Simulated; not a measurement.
# B2C4Pb2, r2SCAN: a self-consistent calculation at fixed positions

Program: an electronic-structure code (development build), plane waves with its own PAW datasets. The cell is disordered. It was generated, and needn't be a real material.

## Input

Lengths are in Å, energies in eV and positions fractional. Keys for the starting density, mixing and convergence are left out.

```yaml
crystal:
  lattice:
    - [4.404933, -0.472669, 0.213934]
    - [-0.051104, 4.553143, 0.057116]
    - [0.675792, 0.577828, 4.078215]
  atoms:
    - { symbol: B, position: [0.992639, 0.181664, 0.313655] }
    - { symbol: B, position: [0.483315, 0.280543, 0.365036] }
    - { symbol: C, position: [0.166372, 0.58114, 0.319524] }
    - { symbol: C, position: [0.742149, 0.536978, 0.981024] }
    - { symbol: C, position: [0.987474, 0.851999, 0.084197] }
    - { symbol: C, position: [0.902939, 0.778978, 0.567961] }
    - { symbol: Pb, position: [0.605136, 0.059227, 0.875394] }
    - { symbol: Pb, position: [0.277687, 0.525469, 0.804138] }
kpoints:
  mp_grid: { grid: [4, 4, 5], shift: [0.5, 0.5, 0.0] }
magnetization:
  spin_polarized: false
scf:
  occupations: { method: fermi_dirac }
  lower_state_search: "off"
hamiltonian:
  pseudopotentials: { kind: paw }
  xc: r2scan
basis:
  ecutwfc: 500
```

## Result

- Free energy: -25137.6288 eV per cell, -3142.2036 eV per atom (its zero depends on the PAW datasets)
- Energy extrapolated to zero smearing: -25137.5827 eV per cell
- Valence electrons: 50
- k-points at the start of the run: 40
- Spin: not polarised

Electrons near each atom are the smooth valence density's integral over a sphere (radii in Å: B 1.15, C 1.06, Pb 1.40). The spheres may overlap, only waves up to 11 Å⁻¹ are summed, and the values aren't ionic charges.

| Atom | Electrons |
|---|---|
| B 1 | 2.75 |
| B 2 | 2.74 |
| C 3 | 3.91 |
| C 4 | 3.83 |
| C 5 | 3.78 |
| C 6 | 3.73 |
| Pb 7 | 12.51 |
| Pb 8 | 12.68 |

Long-wave Fourier components of the smooth valence density, as its integral over the cell times exp(-iG·r), in electrons:

| h k l | d, Å | Re | Im |
|---|---|---|---|
| 0 1 0 | 4.452 | -3.40 | 1.73 |
| 1 0 0 | 4.302 | -2.83 | -1.47 |
| 0 0 1 | 4.032 | 9.51 | 10.0 |
| 1 -1 0 | 3.356 | -4.82 | 5.71 |
| 1 0 1 | 3.318 | -3.81 | -4.43 |
| 0 1 1 | 3.290 | 1.53 | -2.03 |
| 1 1 0 | 2.885 | -0.79 | 16.9 |
| 0 1 -1 | 2.757 | 1.86 | 0.54 |
| 1 1 1 | 2.698 | -8.43 | 0.97 |
| 1 0 -1 | 2.670 | -5.06 | 8.60 |
| 1 -1 1 | 2.624 | -9.73 | -1.85 |
| 1 -1 -1 | 2.537 | 2.45 | 4.43 |
| 0 2 0 | 2.226 | 8.14 | -5.29 |
| 2 0 0 | 2.151 | -2.55 | -2.72 |

This state isn't known to be the ground state.
